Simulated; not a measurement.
# CaO, PBEsol: a self-consistent calculation at fixed positions

Program: an electronic-structure code (development build), plane waves with its own PAW datasets. The cell matches entry 9006744 of the Crystallography Open Database, at 1.030 times its volume per atom.

## Input

Lengths are in Å, energies in eV and positions fractional. Keys for the starting density, mixing and convergence are left out.

```yaml
crystal:
  lattice:
    - [0.0, 2.52938493, 2.52938493]
    - [2.52938493, 0.0, 2.52938493]
    - [2.52938493, 2.52938493, 0.0]
  atoms:
    - { symbol: Ca, position: [0.0, 0.0, 0.0] }
    - { symbol: O, position: [0.5, 0.5, 0.5] }
kpoints:
  mp_grid: { grid: [6, 6, 6], shift: [0.0, 0.0, 0.0] }
magnetization:
  spin_polarized: false
scf:
  occupations: { method: gaussian, width: 0.2672 }
  lower_state_search: "off"
hamiltonian:
  pseudopotentials: { kind: paw }
  xc: pbesol
basis:
  ecutwfc: 420
```

## Result

- Free energy: -2357.8354 eV per cell, -1178.9177 eV per atom (its zero depends on the PAW datasets)
- Energy extrapolated to zero smearing: -2357.8354 eV per cell
- Valence electrons: 16
- k-points at the start of the run: 16
- Spin: not polarised

Electrons near each atom are the smooth valence density's integral over a sphere (radii in Å: Ca 1.40, O 0.95). The spheres may overlap, only waves up to 11 Å⁻¹ are summed, and the values aren't ionic charges.

| Atom | Electrons |
|---|---|
| Ca 1 | 8.47 |
| O 2 | 5.56 |

Long-wave Fourier components of the smooth valence density, as its integral over the cell times exp(-iG·r), in electrons:

| h k l | d, Å | Re | Im |
|---|---|---|---|
| 0 0 1 | 2.921 | 1.03 | 0.00 |
| 0 1 0 | 2.921 | 1.03 | 0.00 |
| 1 0 0 | 2.921 | 1.03 | 0.00 |
| 1 1 1 | 2.921 | 1.03 | 0.00 |
| 0 1 1 | 2.529 | 8.80 | 0.00 |
| 1 0 1 | 2.529 | 8.80 | 0.00 |
| 1 1 0 | 2.529 | 8.80 | 0.00 |
| 1 2 1 | 1.788 | 5.41 | 0.00 |
| 2 1 1 | 1.788 | 5.41 | 0.00 |
| 0 1 -1 | 1.788 | 5.41 | 0.00 |
| 1 0 -1 | 1.788 | 5.41 | 0.00 |
| 1 1 2 | 1.788 | 5.41 | 0.00 |
| 1 -1 0 | 1.788 | 5.41 | 0.00 |
| 0 1 2 | 1.525 | 0.32 | 0.00 |

This state isn't known to be the ground state.
